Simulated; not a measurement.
# Se4Sr2N4S, r2SCAN: a self-consistent calculation at fixed positions

Program: an electronic-structure code (development build), plane waves with its own PAW datasets. The cell is a crystal's, with a point defect. It was generated, and needn't be a real material.

## Input

Lengths are in Å, energies in eV and positions fractional. Keys for the starting density, mixing and convergence are left out.

```yaml
crystal:
  lattice:
    - [-3.345591, 3.361528, 4.586706]
    - [3.322536, -3.367518, 4.574002]
    - [3.345143, 3.367069, -4.591165]
  atoms:
    - { symbol: Se, position: [0.874709, 0.375251, 0.241571] }
    - { symbol: Se, position: [0.376383, 0.128867, 0.508462] }
    - { symbol: Se, position: [0.130245, 0.634376, 0.757912] }
    - { symbol: Se, position: [0.628081, 0.871714, 0.500598] }
    - { symbol: Sr, position: [0.25421, 0.250208, 0.002173] }
    - { symbol: Sr, position: [0.757794, 0.749628, 0.00417] }
    - { symbol: "N", position: [0.322032, 0.825902, 0.163832] }
    - { symbol: "N", position: [0.847826, 0.674336, 0.514411] }
    - { symbol: "N", position: [0.662248, 0.163477, 0.830958] }
    - { symbol: "N", position: [0.154358, 0.326123, 0.482112] }
    - { symbol: S, position: [0.69769, 0.174331, 0.419739] }
kpoints:
  mp_grid: { grid: [4, 4, 4], shift: [0.5, 0.5, 0.0] }
magnetization:
  spin_polarized: false
scf:
  occupations: { method: cold, width: 0.1846 }
  lower_state_search: "off"
hamiltonian:
  pseudopotentials: { kind: paw }
  xc: r2scan
basis:
  ecutwfc: 500
```

## Result

- Free energy: -31455.2608 eV per cell, -2859.5692 eV per atom (its zero depends on the PAW datasets)
- Energy extrapolated to zero smearing: -31455.2576 eV per cell
- Valence electrons: 110
- k-points at the start of the run: 32
- Spin: not polarised

Electrons near each atom are the smooth valence density's integral over a sphere (radii in Å: Se 1.40, Sr 1.40, N 1.02, S 1.32). The spheres may overlap, only waves up to 11 Å⁻¹ are summed, and the values aren't ionic charges.

| Atom | Electrons |
|---|---|
| Se 1 | 15.66 |
| Se 2 | 15.66 |
| Se 3 | 15.66 |
| Se 4 | 15.65 |
| Sr 5 | 7.92 |
| Sr 6 | 7.94 |
| N 7 | 4.86 |
| N 8 | 4.87 |
| N 9 | 4.90 |
| N 10 | 4.82 |
| S 11 | 5.43 |

Long-wave Fourier components of the smooth valence density, as its integral over the cell times exp(-iG·r), in electrons:

| h k l | d, Å | Re | Im |
|---|---|---|---|
| 0 1 -1 | 5.426 | -0.12 | 3.49 |
| 1 0 0 | 5.420 | -0.77 | 4.17 |
| 1 0 -1 | 5.404 | -0.46 | -3.79 |
| 0 1 0 | 5.378 | 2.54 | -3.48 |
| 1 -1 0 | 4.737 | -21.5 | -0.45 |
| 0 0 1 | 4.736 | -19.9 | -1.66 |
| 1 1 -1 | 4.580 | 52.2 | -1.49 |
| 1 -1 1 | 3.364 | 5.49 | 0.32 |
| 1 -1 -1 | 3.334 | 2.09 | -2.00 |
| 1 1 -2 | 3.300 | -32.3 | -1.43 |
| 2 0 -1 | 3.297 | -32.9 | 1.09 |
| 0 2 -1 | 3.288 | -33.1 | 2.17 |
| 1 1 0 | 3.285 | -32.9 | 3.26 |
| 0 1 -2 | 2.857 | 19.2 | -1.63 |

This state isn't known to be the ground state.
